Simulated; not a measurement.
# Sn4Cu4La2, r2SCAN +U: a self-consistent calculation at fixed positions

Program: an electronic-structure code (development build), plane waves with its own PAW datasets. The cell is a slab in vacuum. It was generated, and needn't be a real material.

## Input

Lengths are in Å, energies in eV and positions fractional. Keys for the starting density, mixing and convergence are left out.

```yaml
crystal:
  lattice:
    - [10.559996, 0.0, 0.0]
    - [0.149973, 4.335675, 0.0]
    - [0.0, 0.0, 19.78901939]
  atoms:
    - { symbol: Sn, position: [0.913916, 0.989526, 0.55728372], spin: 0.0 }
    - { symbol: Sn, position: [0.108412, 0.448949, 0.44345195], spin: 0.0 }
    - { symbol: Cu, position: [0.609622, 0.91056, 0.57046886], spin: 1.0 }
    - { symbol: Cu, position: [0.354112, 0.41732, 0.44762981], spin: 1.0 }
    - { symbol: La, position: [0.238802, 0.930738, 0.55867011], spin: 0.0 }
    - { symbol: La, position: [0.743328, 0.491957, 0.44042007], spin: 0.0 }
    - { symbol: Sn, position: [0.495333, 0.985686, 0.45127588], spin: 0.0 }
    - { symbol: Sn, position: [0.484276, 0.539253, 0.56936026], spin: 0.0 }
    - { symbol: Cu, position: [0.008221, 0.031712, 0.42953114], spin: 1.0 }
    - { symbol: Cu, position: [0.9886, 0.475332, 0.56634877], spin: 1.0 }
kpoints:
  mp_grid: { grid: [2, 4, 1], shift: [0.5, 0.0, 0.0] }
magnetization:
  spin_polarized: true
scf:
  occupations: { method: fermi_dirac }
hamiltonian:
  pseudopotentials: { kind: paw }
  xc: r2scan
  hubbard:
    projectors: all-electron-ortho-atomic
    sites: [{ species: Cu, l: d, u_eff: 5.58 }]
efield:
  axis: 3
  dipole_correction: true
  amplitude: 0.149
basis:
  ecutwfc: 500
```

## Result

- Free energy: -63202.6810 eV per cell, -6320.2681 eV per atom (its zero depends on the PAW datasets)
- Energy extrapolated to zero smearing: -63202.5791 eV per cell
- Valence electrons: 154
- k-points at the start of the run: 4
- Spin: collinear
- Total spin moment of the cell: about 0.6 μB

Electrons near each atom are the smooth valence density's integral over a sphere (radii in Å: Sn 1.40, Cu 1.40, La 1.40). The spheres may overlap, only waves up to 11 Å⁻¹ are summed, and the values aren't ionic charges. The spin moments are the program's own, from other spheres that don't overlap.

| Atom | Electrons | Spin moment, μB |
|---|---|---|
| Sn 1 | 12.42 | 0.00 |
| Sn 2 | 12.50 | 0.00 |
| Cu 3 | 18.70 | 0.00 |
| Cu 4 | 18.59 | 0.01 |
| La 5 | 8.13 | 0.04 |
| La 6 | 8.06 | 0.11 |
| Sn 7 | 12.36 | 0.00 |
| Sn 8 | 12.52 | 0.00 |
| Cu 9 | 18.76 | 0.00 |
| Cu 10 | 18.80 | 0.00 |

Long-wave Fourier components of the smooth valence density, as its integral over the cell times exp(-iG·r), in electrons:

| h k l | d, Å | Re | Im |
|---|---|---|---|
| 0 0 1 | 19.789 | -141 | 3.16 |
| 1 0 0 | 10.554 | 6.95 | -5.80 |
| 0 0 2 | 9.895 | 104 | -4.84 |
| 1 0 1 | 9.312 | -14.8 | 2.21 |
| 1 0 -1 | 9.312 | 2.80 | 9.60 |
| 1 0 2 | 7.218 | 19.7 | -0.44 |
| 1 0 -2 | 7.218 | -12.9 | -11.8 |
| 0 0 3 | 6.596 | -54.2 | 4.16 |
| 1 0 3 | 5.594 | -21.0 | 1.28 |
| 1 0 -3 | 5.594 | 21.7 | 11.0 |
| 2 0 0 | 5.277 | 49.2 | 0.63 |
| 2 0 1 | 5.099 | -41.7 | 3.56 |
| 2 0 -1 | 5.099 | -47.3 | -6.04 |
| 0 0 4 | 4.947 | 2.36 | -1.04 |

This state isn't known to be the ground state.
